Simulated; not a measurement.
# H8Ru2Mg4Ca2Sb4O12, a composed functional: a self-consistent calculation at fixed positions

Program: an electronic-structure code (development build), plane waves with its own PAW datasets. The cell is a stack of two films. It was generated, and needn't be a real material.

## Input

Lengths are in Å, energies in eV and positions fractional. Keys for the starting density, mixing and convergence are left out.

```yaml
crystal:
  lattice:
    - [5.406949, 0.071408, -0.020126]
    - [0.065856, 5.013744, 0.037688]
    - [-0.056779, 0.115292, 15.87247]
  atoms:
    - { symbol: H, position: [0.717143, 0.168399, 0.262019] }
    - { symbol: H, position: [0.333367, 0.649737, 0.082766] }
    - { symbol: H, position: [0.394507, 0.077469, 0.066958] }
    - { symbol: H, position: [0.772624, 0.574064, 0.269424] }
    - { symbol: Ru, position: [0.894584, 0.40551, 0.216147] }
    - { symbol: Ru, position: [0.226214, 0.881052, 0.11807] }
    - { symbol: H, position: [0.759471, 0.367037, 0.135039] }
    - { symbol: H, position: [0.389699, 0.898272, 0.213786] }
    - { symbol: H, position: [0.002153, 0.8709, 0.046999] }
    - { symbol: H, position: [0.118186, 0.322931, 0.294375] }
    - { symbol: Mg, position: [0.082157, 0.410902, 0.067625] }
    - { symbol: Mg, position: [0.069982, 0.859915, 0.283587] }
    - { symbol: Mg, position: [0.711676, 0.901095, 0.152623] }
    - { symbol: Mg, position: [0.41376, 0.362566, 0.190331] }
    - { symbol: Ca, position: [0.294549, 0.899696, 0.613274] }
    - { symbol: Ca, position: [0.849536, 0.91798, 0.929513] }
    - { symbol: Sb, position: [0.327041, 0.450348, 0.409331] }
    - { symbol: Sb, position: [0.843573, 0.398122, 0.721564] }
    - { symbol: Sb, position: [0.828063, 0.436286, 0.518387] }
    - { symbol: Sb, position: [0.32484, 0.423909, 0.821021] }
    - { symbol: O, position: [0.518662, 0.201117, 0.510515] }
    - { symbol: O, position: [0.988052, 0.199296, 0.822026] }
    - { symbol: O, position: [0.96183, 0.193821, 0.626307] }
    - { symbol: O, position: [0.448561, 0.192036, 0.928313] }
    - { symbol: O, position: [0.02067, 0.191452, 0.427351] }
    - { symbol: O, position: [0.46782, 0.209312, 0.734626] }
    - { symbol: O, position: [0.674174, 0.587107, 0.618098] }
    - { symbol: O, position: [0.217343, 0.663754, 0.937275] }
    - { symbol: O, position: [0.684226, 0.616887, 0.416962] }
    - { symbol: O, position: [0.169658, 0.596071, 0.74309] }
    - { symbol: O, position: [0.140076, 0.625827, 0.505113] }
    - { symbol: O, position: [0.63651, 0.596538, 0.803023] }
kpoints:
  mp_grid: { grid: [4, 4, 2], shift: [0.0, 0.0, 0.5] }
magnetization:
  spin_polarized: false
scf:
  occupations: { method: fermi_dirac }
  lower_state_search: "off"
hamiltonian:
  pseudopotentials: { kind: paw }
  xc:
    exchange: { pbe: { weight: 1.0, kappa: 1.173, mu: 0.1297 } }
    correlation: pbesol
basis:
  ecutwfc: 420
```

## Result

- Free energy: -55419.4160 eV per cell, -1731.8567 eV per atom (its zero depends on the PAW datasets)
- Energy extrapolated to zero smearing: -55419.2336 eV per cell
- Valence electrons: 232
- k-points at the start of the run: 16
- Spin: not polarised

Electrons near each atom are the smooth valence density's integral over a sphere (radii in Å: H 0.66, Ru 1.40, Mg 1.40, Ca 1.40, Sb 1.40, O 0.95). The spheres may overlap, only waves up to 11 Å⁻¹ are summed, and the values aren't ionic charges.

| Atom | Electrons |
|---|---|
| H 1 | 0.67 |
| H 2 | 0.89 |
| H 3 | 0.70 |
| H 4 | 0.91 |
| Ru 5 | 15.96 |
| Ru 6 | 15.83 |
| H 7 | 0.81 |
| H 8 | 0.68 |
| H 9 | 0.72 |
| H 10 | 0.65 |
| Mg 11 | 9.12 |
| Mg 12 | 8.86 |
| Mg 13 | 9.08 |
| Mg 14 | 9.08 |
| Ca 15 | 8.37 |
| Ca 16 | 8.42 |
| Sb 17 | 13.18 |
| Sb 18 | 13.64 |
| Sb 19 | 13.67 |
| Sb 20 | 14.33 |
| O 21 | 5.58 |
| O 22 | 5.67 |
| O 23 | 5.70 |
| O 24 | 5.43 |
| O 25 | 5.55 |
| O 26 | 5.68 |
| O 27 | 5.71 |
| O 28 | 5.44 |
| O 29 | 5.63 |
| O 30 | 5.92 |
| O 31 | 5.73 |
| O 32 | 5.76 |

Long-wave Fourier components of the smooth valence density, as its integral over the cell times exp(-iG·r), in electrons:

| h k l | d, Å | Re | Im |
|---|---|---|---|
| 0 0 1 | 15.871 | -3.98 | 0.38 |
| 0 0 2 | 7.935 | -15.2 | -16.4 |
| 1 0 0 | 5.405 | 21.0 | -12.6 |
| 0 0 3 | 5.290 | -42.7 | -12.0 |
| 1 0 -1 | 5.129 | 5.99 | -4.50 |
| 1 0 1 | 5.105 | -4.24 | -25.1 |
| 0 1 0 | 5.012 | -44.3 | -20.5 |
| 0 1 1 | 4.800 | 35.0 | -1.32 |
| 0 1 -1 | 4.759 | 10.5 | 22.1 |
| 1 0 -2 | 4.483 | -10.5 | 1.05 |
| 1 0 2 | 4.452 | 4.97 | -14.6 |
| 0 1 2 | 4.266 | 15.7 | -4.23 |
| 0 1 -2 | 4.209 | 3.61 | 23.9 |
| 0 0 4 | 3.968 | 0.95 | 18.1 |

This state isn't known to be the ground state.
